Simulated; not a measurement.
# F6P4, PBE: a self-consistent calculation at fixed positions

Program: an electronic-structure code (development build), plane waves with its own PAW datasets. The cell is a known structure type with other elements put in, then strained and with its atoms displaced. It was generated, and needn't be a real material.

## Input

Lengths are in Å, energies in eV and positions fractional. Keys for the starting density, mixing and convergence are left out.

```yaml
crystal:
  lattice:
    - [-0.035423, 3.298354, -0.125455]
    - [5.581527, -1.712573, 0.121046]
    - [0.58777, 0.300405, -7.822272]
  atoms:
    - { symbol: F, position: [0.412939, 0.778844, 0.956067] }
    - { symbol: F, position: [0.624236, 0.296451, 0.027483] }
    - { symbol: F, position: [0.763081, 0.5531, 0.648642] }
    - { symbol: F, position: [0.254401, 0.470031, 0.332574] }
    - { symbol: P, position: [0.64508, 0.235185, 0.552943] }
    - { symbol: P, position: [0.358634, 0.749019, 0.464424] }
    - { symbol: F, position: [0.029381, 0.053236, 0.709246] }
    - { symbol: F, position: [0.932468, 0.911034, 0.279712] }
    - { symbol: P, position: [0.176697, 0.388408, 0.888904] }
    - { symbol: P, position: [0.85325, 0.595413, 0.142457] }
kpoints:
  mp_grid: { grid: [6, 3, 3], shift: [0.5, 0.0, 0.0] }
magnetization:
  spin_polarized: false
scf:
  occupations: { method: fermi_dirac }
  lower_state_search: "off"
hamiltonian:
  pseudopotentials: { kind: paw }
  xc: pbe
basis:
  ecutwfc: 420
```

## Result

- Free energy: -7858.6553 eV per cell, -785.8655 eV per atom (its zero depends on the PAW datasets)
- Energy extrapolated to zero smearing: -7858.5478 eV per cell
- Valence electrons: 62
- k-points at the start of the run: 27
- Spin: not polarised

Electrons near each atom are the smooth valence density's integral over a sphere (radii in Å: F 0.96, P 1.39). The spheres may overlap, only waves up to 11 Å⁻¹ are summed, and the values aren't ionic charges.

| Atom | Electrons |
|---|---|
| F 1 | 6.57 |
| F 2 | 6.69 |
| F 3 | 6.62 |
| F 4 | 6.65 |
| P 5 | 3.99 |
| P 6 | 4.05 |
| F 7 | 6.57 |
| F 8 | 6.60 |
| P 9 | 4.09 |
| P 10 | 4.11 |

Long-wave Fourier components of the smooth valence density, as its integral over the cell times exp(-iG·r), in electrons:

| h k l | d, Å | Re | Im |
|---|---|---|---|
| 0 0 1 | 7.811 | 0.62 | 0.07 |
| 0 1 0 | 5.551 | -6.58 | 2.23 |
| 0 1 1 | 4.672 | 3.84 | 1.19 |
| 0 1 -1 | 4.390 | -3.82 | -3.26 |
| 0 0 2 | 3.905 | -0.78 | -0.64 |
| 0 1 2 | 3.298 | -8.97 | -0.99 |
| 1 -1 0 | 3.179 | 4.77 | -0.32 |
| 1 0 0 | 3.131 | 1.85 | 1.96 |
| 0 1 -2 | 3.099 | -1.33 | -2.18 |
| 1 0 1 | 3.003 | -10.8 | -0.23 |
| 1 -1 1 | 3.003 | -3.43 | -0.63 |
| 1 -1 -1 | 2.889 | -10.6 | 0.22 |
| 1 0 -1 | 2.818 | -4.51 | 0.09 |
| 0 2 0 | 2.776 | 4.27 | 4.65 |

This state isn't known to be the ground state.
